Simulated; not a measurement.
# Cu6S6, a composed functional: a self-consistent calculation at fixed positions

Program: an electronic-structure code (development build), plane waves with its own PAW datasets. The cell matches entry 9000062 of the Crystallography Open Database, at 1.025 times its volume per atom.

## Input

Lengths are in Å, energies in eV and positions fractional. Keys for the starting density, mixing and convergence are left out.

```yaml
crystal:
  lattice:
    - [3.82698601, 0.0, 0.0]
    - [-1.913493, 3.31426465, 0.0]
    - [0.0, 0.0, 16.49354349]
  atoms:
    - { symbol: Cu, position: [0.33333, 0.66667, 0.75] }
    - { symbol: Cu, position: [0.66666, 0.33333, 0.25] }
    - { symbol: Cu, position: [0.33333, 0.66667, 0.107] }
    - { symbol: Cu, position: [0.66666, 0.33333, 0.607] }
    - { symbol: Cu, position: [0.33333, 0.66667, 0.393] }
    - { symbol: Cu, position: [0.66667, 0.33334, 0.893] }
    - { symbol: S, position: [0.33333, 0.66667, 0.25] }
    - { symbol: S, position: [0.66666, 0.33333, 0.75] }
    - { symbol: S, position: [0.0, 0.0, 0.064] }
    - { symbol: S, position: [0.0, 0.0, 0.564] }
    - { symbol: S, position: [0.0, 0.0, 0.436] }
    - { symbol: S, position: [0.0, 0.0, 0.936] }
kpoints:
  mp_grid: { grid: [5, 5, 2], shift: [0.0, 0.0, 0.5] }
magnetization:
  spin_polarized: false
scf:
  occupations: { method: fermi_dirac }
hamiltonian:
  pseudopotentials: { kind: paw }
  xc: { exchange: r2scan, correlation: pbe }
total_charge: 2
basis:
  ecutwfc: 500
```

## Result

- Free energy: -45238.9371 eV per cell, -3769.9114 eV per atom (its zero depends on the PAW datasets)
- Energy extrapolated to zero smearing: -45238.7978 eV per cell
- Valence electrons: 148
- k-points at the start of the run: 5
- Spin: not polarised

Electrons near each atom are the smooth valence density's integral over a sphere (radii in Å: Cu 1.40, S 1.32). The spheres may overlap, only waves up to 11 Å⁻¹ are summed, and the values aren't ionic charges.

| Atom | Electrons |
|---|---|
| Cu 1 | 18.68 |
| Cu 2 | 18.68 |
| Cu 3 | 18.53 |
| Cu 4 | 18.53 |
| Cu 5 | 18.53 |
| Cu 6 | 18.53 |
| S 7 | 5.51 |
| S 8 | 5.51 |
| S 9 | 5.38 |
| S 10 | 5.38 |
| S 11 | 5.38 |
| S 12 | 5.38 |

Long-wave Fourier components of the smooth valence density, as its integral over the cell times exp(-iG·r), in electrons:

| h k l | d, Å | Re | Im |
|---|---|---|---|
| 0 0 2 | 8.247 | -16.0 | 0.00 |
| 0 0 4 | 4.123 | -18.8 | 0.00 |
| 0 1 0 | 3.314 | -36.7 | 0.00 |
| 1 -1 0 | 3.314 | -36.7 | 0.00 |
| 1 0 0 | 3.314 | -36.7 | 0.00 |
| 0 1 1 | 3.249 | 11.5 | 0.00 |
| 0 1 -1 | 3.249 | -11.5 | 0.00 |
| 1 -1 1 | 3.249 | 11.5 | 0.00 |
| 1 -1 -1 | 3.249 | -11.5 | 0.00 |
| 1 0 1 | 3.249 | -11.5 | 0.00 |
| 1 0 -1 | 3.249 | 11.5 | 0.00 |
| 0 1 2 | 3.075 | 18.0 | 0.00 |
| 0 1 -2 | 3.075 | 18.0 | 0.00 |
| 1 0 2 | 3.075 | 18.0 | 0.00 |

This state isn't known to be the ground state.
